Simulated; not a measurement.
# Si4N4O2, r2SCAN: a self-consistent calculation at fixed positions

Program: an electronic-structure code (development build), plane waves with its own PAW datasets. The cell is a crystal's, with a point defect. It was generated, and needn't be a real material. It carries a charge of +1 e.

## Input

Lengths are in Å, energies in eV and positions fractional. Keys for the starting density, mixing and convergence are left out.

```yaml
crystal:
  lattice:
    - [4.554461, 2.775801, -0.063718]
    - [4.571712, -2.803555, 0.01555]
    - [0.026421, 0.069952, -4.987031]
  atoms:
    - { symbol: Si, position: [0.330248, 0.05362, 0.74073] }
    - { symbol: Si, position: [0.681467, 0.958059, 0.221137] }
    - { symbol: Si, position: [0.969646, 0.662679, 0.729545] }
    - { symbol: "N", position: [0.035552, 0.314712, 0.226528] }
    - { symbol: O, position: [0.203007, 0.779657, 0.78368] }
    - { symbol: O, position: [0.783519, 0.211621, 0.271222] }
    - { symbol: "N", position: [0.333063, 0.087779, 0.378021] }
    - { symbol: "N", position: [0.646507, 0.880334, 0.873366] }
    - { symbol: Si, position: [0.91687, 0.636219, 0.359964] }
    - { symbol: "N", position: [0.092721, 0.355717, 0.87642] }
kpoints:
  mp_grid: { grid: [4, 4, 4], shift: [0.5, 0.0, 0.0] }
magnetization:
  spin_polarized: false
scf:
  occupations: { method: fermi_dirac }
  lower_state_search: "off"
hamiltonian:
  pseudopotentials: { kind: paw }
  xc: r2scan
total_charge: 1
basis:
  ecutwfc: 500
```

## Result

- Free energy: -5230.1730 eV per cell, -523.0173 eV per atom (its zero depends on the PAW datasets)
- Energy extrapolated to zero smearing: -5230.1222 eV per cell
- Valence electrons: 47
- k-points at the start of the run: 32
- Spin: not polarised

Electrons near each atom are the smooth valence density's integral over a sphere (radii in Å: Si 1.40, N 1.02, O 0.95). The spheres may overlap, only waves up to 11 Å⁻¹ are summed, and the values aren't ionic charges.

| Atom | Electrons |
|---|---|
| Si 1 | 5.28 |
| Si 2 | 5.33 |
| Si 3 | 6.09 |
| N 4 | 4.77 |
| O 5 | 5.78 |
| O 6 | 5.62 |
| N 7 | 4.91 |
| N 8 | 5.31 |
| Si 9 | 4.97 |
| N 10 | 5.13 |

Long-wave Fourier components of the smooth valence density, as the integral over the cell of the density times exp(-iG·r), in electrons:

| h k l | d, Å | Re | Im |
|---|---|---|---|
| 0 0 1 | 4.985 | 2.53 | -0.32 |
| 0 1 0 | 4.773 | 6.28 | -2.55 |
| 1 0 0 | 4.746 | 7.63 | -1.61 |
| 1 1 0 | 4.563 | -10.0 | -2.51 |
| 1 0 1 | 3.489 | 9.62 | 0.30 |
| 0 1 -1 | 3.480 | 11.7 | 2.32 |
| 0 1 1 | 3.416 | -14.0 | 0.56 |
| 1 0 -1 | 3.388 | -6.59 | 1.77 |
| 1 1 1 | 3.384 | -4.39 | -0.57 |
| 1 1 -1 | 3.348 | 0.98 | 1.09 |
| 1 -1 0 | 2.789 | -8.46 | 4.47 |
| 1 2 0 | 2.678 | -5.72 | 2.52 |
| 2 1 0 | 2.663 | -3.18 | -0.44 |
| 0 0 2 | 2.493 | -11.2 | 10.8 |

This state isn't known to be the ground state.
